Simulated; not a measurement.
# Ti2Cl2O2Cd, HSE06: a self-consistent calculation at fixed positions

Program: an electronic-structure code (development build), plane waves with its own PAW datasets. The cell is a crystal's, with a point defect. It was generated, and needn't be a real material.

## Input

Lengths are in Å, energies in eV and positions fractional. Keys for the starting density, mixing and convergence are left out.

```yaml
crystal:
  lattice:
    - [4.110704, -0.049141, 0.005236]
    - [-0.043825, 3.788472, 0.018474]
    - [0.011094, 0.043889, 8.673472]
  atoms:
    - { symbol: Ti, position: [0.038993, 0.548148, 0.105931] }
    - { symbol: Ti, position: [0.446657, 0.048361, 0.863532] }
    - { symbol: Cl, position: [0.054283, 0.974445, 0.338516] }
    - { symbol: Cl, position: [0.539953, 0.497887, 0.668331] }
    - { symbol: O, position: [0.04012, 0.020103, 0.951578] }
    - { symbol: O, position: [0.543597, 0.444136, 0.062748] }
    - { symbol: Cd, position: [0.907305, 0.887628, 0.590994] }
kpoints:
  mp_grid: { grid: [3, 3, 1], shift: [0, 0, 0] }
magnetization:
  spin_polarized: false
scf:
  occupations: { method: fermi_dirac }
hamiltonian:
  pseudopotentials: { kind: paw }
  xc: hse06
basis:
  ecutwfc: 420
```

## Result

The hybrid ran on the mesh above. Its free energy and density were then corrected to a 5×5×2 mesh, by adding the change that a PBE run showed between the two meshes.

- Free energy: -16553.8621 eV per cell, -2364.8374 eV per atom (its zero depends on the PAW datasets)
- Valence electrons: 70
- k-points at the start of the run: 5
- Spin: not polarised

Electrons near each atom are the smooth valence density's integral over a sphere (radii in Å: Ti 1.40, Cl 1.28, O 0.95, Cd 1.40). The spheres may overlap, only waves up to 11 Å⁻¹ are summed, and the values aren't ionic charges.

| Atom | Electrons |
|---|---|
| Ti 1 | 10.61 |
| Ti 2 | 10.97 |
| Cl 3 | 6.33 |
| Cl 4 | 6.45 |
| O 5 | 5.70 |
| O 6 | 5.63 |
| Cd 7 | 19.02 |

Long-wave Fourier components of the smooth valence density, as its integral over the cell times exp(-iG·r), in electrons:

| h k l | d, Å | Re | Im |
|---|---|---|---|
| 0 0 1 | 8.673 | 4.51 | 11.4 |
| 0 0 2 | 4.337 | 10.7 | -15.1 |
| 1 0 0 | 4.110 | 13.4 | 3.28 |
| 0 1 0 | 3.788 | 12.0 | 8.12 |
| 1 0 1 | 3.718 | -14.3 | -18.0 |
| 1 0 -1 | 3.710 | -4.49 | -2.12 |
| 0 1 1 | 3.484 | -12.0 | 2.45 |
| 0 1 -1 | 3.458 | -8.48 | -22.7 |
| 1 0 2 | 2.987 | 18.8 | -9.30 |
| 1 0 -2 | 2.979 | -2.63 | 15.1 |
| 0 0 3 | 2.891 | 4.43 | 9.26 |
| 0 1 2 | 2.867 | 12.8 | 17.5 |
| 0 1 -2 | 2.839 | -8.02 | -12.2 |
| 1 -1 0 | 2.818 | 14.2 | -11.7 |

This state isn't known to be the ground state.
